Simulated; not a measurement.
# F6Cr2K2, r2SCAN: a self-consistent calculation at fixed positions

Program: an electronic-structure code (development build), plane waves with its own PAW datasets. The cell is a slab in vacuum. It was generated, and needn't be a real material.

## Input

Lengths are in Å, energies in eV and positions fractional. Keys for the starting density, mixing and convergence are left out.

```yaml
crystal:
  lattice:
    - [5.886709, 0.0, 0.0]
    - [-2.813865, -5.498283, 0.0]
    - [0.0, 0.0, 20.73844903]
  atoms:
    - { symbol: F, position: [0.992378, 0.051731, 0.53448496] }
    - { symbol: F, position: [0.309917, 0.722524, 0.40986672] }
    - { symbol: Cr, position: [0.17341, 0.886573, 0.46202938], spin: 3.0 }
    - { symbol: Cr, position: [0.807039, 0.236278, 0.59013328], spin: 3.0 }
    - { symbol: K, position: [0.77903, 0.179091, 0.42230351] }
    - { symbol: K, position: [0.464886, 0.593259, 0.53097254] }
    - { symbol: F, position: [0.469338, 0.025852, 0.53133563] }
    - { symbol: F, position: [0.249821, 0.194246, 0.41395435] }
    - { symbol: F, position: [0.827695, 0.695627, 0.42400812] }
    - { symbol: F, position: [0.933763, 0.519898, 0.53904843] }
kpoints:
  mp_grid: { grid: [4, 4, 1], shift: [0.5, 0.5, 0.0] }
magnetization:
  spin_polarized: true
scf:
  occupations: { method: cold, width: 0.0582 }
hamiltonian:
  pseudopotentials: { kind: paw }
  xc: r2scan
efield:
  axis: 3
  dipole_correction: true
  amplitude: -0.263
basis:
  ecutwfc: 500
```

## Result

- Free energy: -14715.6261 eV per cell, -1471.5626 eV per atom (its zero depends on the PAW datasets)
- Energy extrapolated to zero smearing: -14715.6261 eV per cell
- Valence electrons: 88
- k-points at the start of the run: 8
- Spin: collinear
- Total spin moment of the cell: about 8.0 μB

Electrons near each atom are the smooth valence density's integral over a sphere (radii in Å: F 0.96, Cr 1.40, K 1.40). The spheres may overlap, only waves up to 11 Å⁻¹ are summed, and the values aren't ionic charges. The spin moments are the program's own, from other spheres that don't overlap.

| Atom | Electrons | Spin moment, μB |
|---|---|---|
| F 1 | 6.69 | 0.01 |
| F 2 | 6.70 | 0.03 |
| Cr 3 | 13.20 | 2.51 |
| Cr 4 | 13.09 | 3.17 |
| K 5 | 7.79 | 0.00 |
| K 6 | 7.80 | 0.00 |
| F 7 | 6.72 | 0.03 |
| F 8 | 6.67 | 0.00 |
| F 9 | 6.68 | 0.01 |
| F 10 | 6.73 | 0.01 |

Long-wave Fourier components of the smooth valence density, as its integral over the cell times exp(-iG·r), in electrons:

| h k l | d, Å | Re | Im |
|---|---|---|---|
| 0 0 1 | 20.738 | -80.1 | -4.29 |
| 0 0 2 | 10.369 | 58.8 | 7.02 |
| 0 0 3 | 6.913 | -30.9 | -6.94 |
| 0 1 0 | 5.498 | 12.1 | -2.61 |
| 0 1 1 | 5.315 | -3.29 | -1.64 |
| 0 1 -1 | 5.315 | -19.7 | 3.70 |
| 1 0 0 | 5.240 | 10.9 | 0.91 |
| 0 0 4 | 5.185 | 4.00 | 3.61 |
| 1 -1 0 | 5.139 | -14.7 | -4.17 |
| 1 0 1 | 5.081 | -19.2 | 0.76 |
| 1 0 -1 | 5.081 | -0.54 | -0.54 |
| 1 -1 1 | 4.988 | 7.51 | -0.34 |
| 1 -1 -1 | 4.988 | 17.8 | 9.82 |
| 0 1 2 | 4.858 | -4.15 | 7.86 |

This state isn't known to be the ground state.
